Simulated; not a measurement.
# In4Ni2S7, PBE: a self-consistent calculation at fixed positions

Program: an electronic-structure code (development build), plane waves with its own PAW datasets. The cell is a crystal's, with a point defect. It was generated, and needn't be a real material.

## Input

Lengths are in Å, energies in eV and positions fractional. Keys for the starting density, mixing and convergence are left out.

```yaml
crystal:
  lattice:
    - [-0.031615, 5.376997, 4.987638]
    - [5.012395, -0.008247, 4.96427]
    - [5.100268, 5.441502, -0.09612]
  atoms:
    - { symbol: In, position: [0.666804, 0.632572, 0.614132] }
    - { symbol: In, position: [0.148862, 0.61642, 0.609673] }
    - { symbol: In, position: [0.646868, 0.622877, 0.099039] }
    - { symbol: In, position: [0.6407, 0.138054, 0.606554] }
    - { symbol: Ni, position: [0.013817, 0.022258, 0.973998] }
    - { symbol: Ni, position: [0.308672, 0.199276, 0.219499] }
    - { symbol: S, position: [0.407524, 0.354431, 0.382654] }
    - { symbol: S, position: [0.399968, 0.84306, 0.912023] }
    - { symbol: S, position: [0.3929, 0.371217, 0.865793] }
    - { symbol: S, position: [0.853796, 0.375548, 0.897182] }
    - { symbol: S, position: [0.838867, 0.844808, 0.87807] }
    - { symbol: S, position: [0.330544, 0.848115, 0.402354] }
    - { symbol: S, position: [0.877367, 0.851468, 0.394198] }
kpoints:
  mp_grid: { grid: [3, 3, 3], shift: [0.0, 0.5, 0.5] }
magnetization:
  spin_polarized: false
scf:
  occupations: { method: cold, width: 0.1368 }
  lower_state_search: "off"
hamiltonian:
  pseudopotentials: { kind: paw }
  xc: pbe
total_charge: -1
basis:
  ecutwfc: 420
```

## Result

- Free energy: -40375.0498 eV per cell, -3105.7731 eV per atom (its zero depends on the PAW datasets)
- Energy extrapolated to zero smearing: -40375.0514 eV per cell
- Valence electrons: 131
- k-points at the start of the run: 14
- Spin: not polarised

Electrons near each atom are the smooth valence density's integral over a sphere (radii in Å: In 1.40, Ni 1.38, S 1.32). The spheres may overlap, only waves up to 11 Å⁻¹ are summed, and the values aren't ionic charges.

| Atom | Electrons |
|---|---|
| In 1 | 11.72 |
| In 2 | 11.90 |
| In 3 | 12.10 |
| In 4 | 11.57 |
| Ni 5 | 17.52 |
| Ni 6 | 17.62 |
| S 7 | 5.46 |
| S 8 | 5.51 |
| S 9 | 5.44 |
| S 10 | 5.66 |
| S 11 | 5.69 |
| S 12 | 5.75 |
| S 13 | 5.60 |

Long-wave Fourier components of the smooth valence density, as its integral over the cell times exp(-iG·r), in electrons:

| h k l | d, Å | Re | Im |
|---|---|---|---|
| 0 0 1 | 6.057 | 6.62 | 4.57 |
| 1 0 0 | 5.960 | -7.24 | -0.59 |
| 0 1 0 | 5.917 | 6.79 | 1.86 |
| 1 1 1 | 5.904 | 0.75 | -8.98 |
| 1 0 1 | 5.413 | -4.32 | 9.19 |
| 0 1 1 | 5.071 | 0.48 | -12.2 |
| 1 1 0 | 5.023 | -0.91 | 2.07 |
| 1 1 2 | 3.720 | 25.5 | 5.37 |
| 0 1 -1 | 3.707 | 25.4 | -0.53 |
| 1 -1 0 | 3.681 | 29.5 | -11.5 |
| 2 1 1 | 3.657 | 33.9 | -0.18 |
| 1 0 -1 | 3.611 | 29.6 | -8.67 |
| 1 2 1 | 3.527 | 25.2 | 5.41 |
| 1 0 2 | 3.251 | 23.9 | 26.2 |

This state isn't known to be the ground state.
